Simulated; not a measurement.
# Cs2Fe4Se6, r2SCAN: a self-consistent calculation at fixed positions

Program: an electronic-structure code (development build), plane waves with its own PAW datasets. The cell is a known structure type with other elements put in, at an estimated volume. It was generated, and needn't be a real material.

## Input

Lengths are in Å, energies in eV and positions fractional. Keys for the starting density, mixing and convergence are left out.

```yaml
crystal:
  lattice:
    - [4.935839, 6.005677, 0.0]
    - [4.935839, -6.005677, 0.0]
    - [0.0, 0.0, -5.684928]
  atoms:
    - { symbol: Cs, position: [0.6684, 0.3316, 0.75] }
    - { symbol: Cs, position: [0.3316, 0.6684, 0.25] }
    - { symbol: Fe, position: [0.8582, 0.8582, 0.0] }
    - { symbol: Fe, position: [0.1418, 0.1418, 0.5] }
    - { symbol: Fe, position: [0.1418, 0.1418, 0.0] }
    - { symbol: Fe, position: [0.8582, 0.8582, 0.5] }
    - { symbol: Se, position: [0.1155, 0.8845, 0.75] }
    - { symbol: Se, position: [0.8845, 0.1155, 0.25] }
    - { symbol: Se, position: [0.6234, 0.837, 0.75] }
    - { symbol: Se, position: [0.3766, 0.163, 0.25] }
    - { symbol: Se, position: [0.837, 0.6234, 0.25] }
    - { symbol: Se, position: [0.163, 0.3766, 0.75] }
kpoints:
  mp_grid: { grid: [3, 3, 3], shift: [0.0, 0.0, 0.0] }
magnetization:
  spin_polarized: false
scf:
  occupations: { method: fermi_dirac }
  lower_state_search: "off"
hamiltonian:
  pseudopotentials: { kind: paw }
  xc: r2scan
basis:
  ecutwfc: 500
```

## Result

- Free energy: -62188.7104 eV per cell, -5182.3925 eV per atom (its zero depends on the PAW datasets)
- Energy extrapolated to zero smearing: -62188.5387 eV per cell
- Valence electrons: 178
- k-points at the start of the run: 8
- Spin: not polarised

Electrons near each atom are the smooth valence density's integral over a sphere (radii in Å: Cs 1.40, Fe 1.40, Se 1.40). The spheres may overlap, only waves up to 11 Å⁻¹ are summed, and the values aren't ionic charges.

| Atom | Electrons |
|---|---|
| Cs 1 | 6.69 |
| Cs 2 | 6.69 |
| Fe 3 | 15.82 |
| Fe 4 | 15.82 |
| Fe 5 | 15.82 |
| Fe 6 | 15.82 |
| Se 7 | 15.13 |
| Se 8 | 15.13 |
| Se 9 | 15.12 |
| Se 10 | 15.12 |
| Se 11 | 15.12 |
| Se 12 | 15.12 |

Long-wave Fourier components of the smooth valence density, as its integral over the cell times exp(-iG·r), in electrons:

| h k l | d, Å | Re | Im |
|---|---|---|---|
| 0 1 0 | 7.627 | 47.1 | 0.00 |
| 1 0 0 | 7.627 | 47.1 | 0.00 |
| 1 -1 0 | 6.006 | 67.8 | 0.00 |
| 1 1 0 | 4.936 | -26.2 | 0.00 |
| 0 1 1 | 4.558 | -12.4 | 0.00 |
| 0 1 -1 | 4.558 | 12.4 | 0.00 |
| 1 0 1 | 4.558 | 12.4 | 0.00 |
| 1 0 -1 | 4.558 | -12.4 | 0.00 |
| 1 -1 1 | 4.129 | -16.5 | 0.00 |
| 1 -1 -1 | 4.129 | 16.5 | 0.00 |
| 0 2 0 | 3.813 | -23.3 | 0.00 |
| 2 0 0 | 3.813 | -23.3 | 0.00 |
| 1 -2 0 | 3.710 | 28.9 | 0.00 |
| 2 -1 0 | 3.710 | 28.9 | 0.00 |

This state isn't known to be the ground state.
